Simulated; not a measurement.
# OCH4, PBE: a self-consistent calculation at fixed positions

Program: an electronic-structure code (development build), plane waves with its own PAW datasets. The system is an isolated atom, molecule or cluster in a periodic box.

## Input

Lengths are in Å, energies in eV and positions fractional. Keys for the starting density, mixing and convergence are left out.

```yaml
crystal:
  lattice:
    - [9.892871, 0.0, 0.0]
    - [0.0, 10.504331, 0.0]
    - [0.0, 0.0, 10.492002]
  atoms:
    - { symbol: O, position: [0.430016546, 0.582858236, 0.490713905] }
    - { symbol: C, position: [0.472041536, 0.458703376, 0.515837027] }
    - { symbol: H, position: [0.444987509, 0.604221844, 0.396243234] }
    - { symbol: H, position: [0.579759503, 0.439340206, 0.516265275] }
    - { symbol: H, position: [0.420240497, 0.428542025, 0.603756766] }
    - { symbol: H, position: [0.422041553, 0.395778156, 0.445682302] }
kpoints:
  mp_grid: { grid: [1, 1, 1], shift: [0.0, 0.0, 0.0] }
magnetization:
  spin_polarized: false
scf:
  occupations: { method: fermi_dirac }
  lower_state_search: "off"
hamiltonian:
  pseudopotentials: { kind: paw }
  xc: pbe
basis:
  ecutwfc: 420
```

## Result

- Free energy: -881.7037 eV per cell, -146.9506 eV per atom (its zero depends on the PAW datasets)
- Energy extrapolated to zero smearing: -881.7037 eV per cell
- Valence electrons: 14
- k-points at the start of the run: 1
- Spin: not polarised

Electrons near each atom are the smooth valence density's integral over a sphere (radii in Å: O 0.95, C 1.06, H 0.66). The spheres may overlap, only waves up to 11 Å⁻¹ are summed, and the values aren't ionic charges.

| Atom | Electrons |
|---|---|
| O 1 | 5.93 |
| C 2 | 4.81 |
| H 3 | 0.91 |
| H 4 | 0.89 |
| H 5 | 0.87 |
| H 6 | 0.88 |

Long-wave Fourier components of the smooth valence density, as its integral over the cell times exp(-iG·r), in electrons:

| h k l | d, Å | Re | Im |
|---|---|---|---|
| 0 1 0 | 10.504 | -12.0 | 1.23 |
| 0 0 1 | 10.492 | -13.1 | -0.06 |
| 1 0 0 | 9.893 | -12.4 | -3.96 |
| 0 1 1 | 7.423 | 11.8 | -1.30 |
| 0 1 -1 | 7.423 | 10.7 | -1.20 |
| 1 1 0 | 7.202 | 11.6 | 2.27 |
| 1 -1 0 | 7.202 | 9.69 | 4.36 |
| 1 0 1 | 7.198 | 11.5 | 3.72 |
| 1 0 -1 | 7.198 | 11.8 | 3.63 |
| 1 1 1 | 5.938 | -11.4 | -2.15 |
| 1 1 -1 | 5.938 | -10.6 | -1.90 |
| 1 -1 1 | 5.938 | -8.41 | -3.92 |
| 1 -1 -1 | 5.938 | -9.65 | -4.36 |
| 0 2 0 | 5.252 | 7.15 | -1.79 |

This state isn't known to be the ground state.
